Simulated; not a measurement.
# LaPd2Ru2, a composed functional: a self-consistent calculation at fixed positions

Program: an electronic-structure code (development build), plane waves with its own PAW datasets. The cell is a known structure type with other elements put in, then strained and with its atoms displaced. It was generated, and needn't be a real material.

## Input

Lengths are in Å, energies in eV and positions fractional. Keys for the starting density, mixing and convergence are left out.

```yaml
crystal:
  lattice:
    - [0.021991, 4.274429, -0.041336]
    - [4.245416, 0.021991, -0.032559]
    - [2.171246, 2.195873, -4.984723]
  atoms:
    - { symbol: La, position: [0.028031, 0.970106, 0.992861] }
    - { symbol: Pd, position: [0.767825, 0.280892, 0.471438] }
    - { symbol: Pd, position: [0.289243, 0.728874, 0.481058] }
    - { symbol: Ru, position: [0.390734, 0.396265, 0.261451] }
    - { symbol: Ru, position: [0.574514, 0.602018, 0.790527] }
kpoints:
  mp_grid: { grid: [5, 5, 4], shift: [0.5, 0.0, 0.5] }
magnetization:
  spin_polarized: false
scf:
  occupations: { method: fermi_dirac, width: 0.0851 }
  lower_state_search: "off"
hamiltonian:
  pseudopotentials: { kind: paw }
  xc:
    exchange: { pbe: { weight: 1.0, kappa: 1.216, mu: 0.1624 } }
    correlation: lyp
basis:
  ecutwfc: 420
```

## Result

- Free energy: -31721.2360 eV per cell, -6344.2472 eV per atom (its zero depends on the PAW datasets)
- Energy extrapolated to zero smearing: -31721.1711 eV per cell
- Valence electrons: 79
- k-points at the start of the run: 50
- Spin: not polarised

Electrons near each atom are the smooth valence density's integral over a sphere (radii in Å: La 1.40, Pd 1.40, Ru 1.40). The spheres may overlap, only waves up to 11 Å⁻¹ are summed, and the values aren't ionic charges.

| Atom | Electrons |
|---|---|
| La 1 | 8.31 |
| Pd 2 | 17.69 |
| Pd 3 | 17.79 |
| Ru 4 | 15.82 |
| Ru 5 | 15.35 |

Long-wave Fourier components of the smooth valence density, as its integral over the cell times exp(-iG·r), in electrons:

| h k l | d, Å | Re | Im |
|---|---|---|---|
| 0 0 1 | 4.947 | -20.3 | -4.56 |
| 1 0 1 | 3.951 | -6.09 | -0.14 |
| 0 1 1 | 3.922 | -6.32 | 4.27 |
| 1 0 0 | 3.896 | -15.6 | -2.81 |
| 0 1 0 | 3.880 | -17.5 | 1.15 |
| 1 1 1 | 3.027 | -0.50 | 0.74 |
| 1 -1 0 | 2.997 | 0.44 | 3.95 |
| 1 0 2 | 2.635 | 12.5 | -3.26 |
| 0 1 2 | 2.623 | 11.7 | -3.31 |
| 1 1 2 | 2.610 | 20.9 | 2.72 |
| 1 0 -1 | 2.587 | 11.0 | 1.17 |
| 0 1 -1 | 2.585 | 15.4 | 1.23 |
| 1 -1 1 | 2.566 | 22.7 | -0.91 |
| 1 -1 -1 | 2.560 | 24.1 | -6.25 |

This state isn't known to be the ground state.
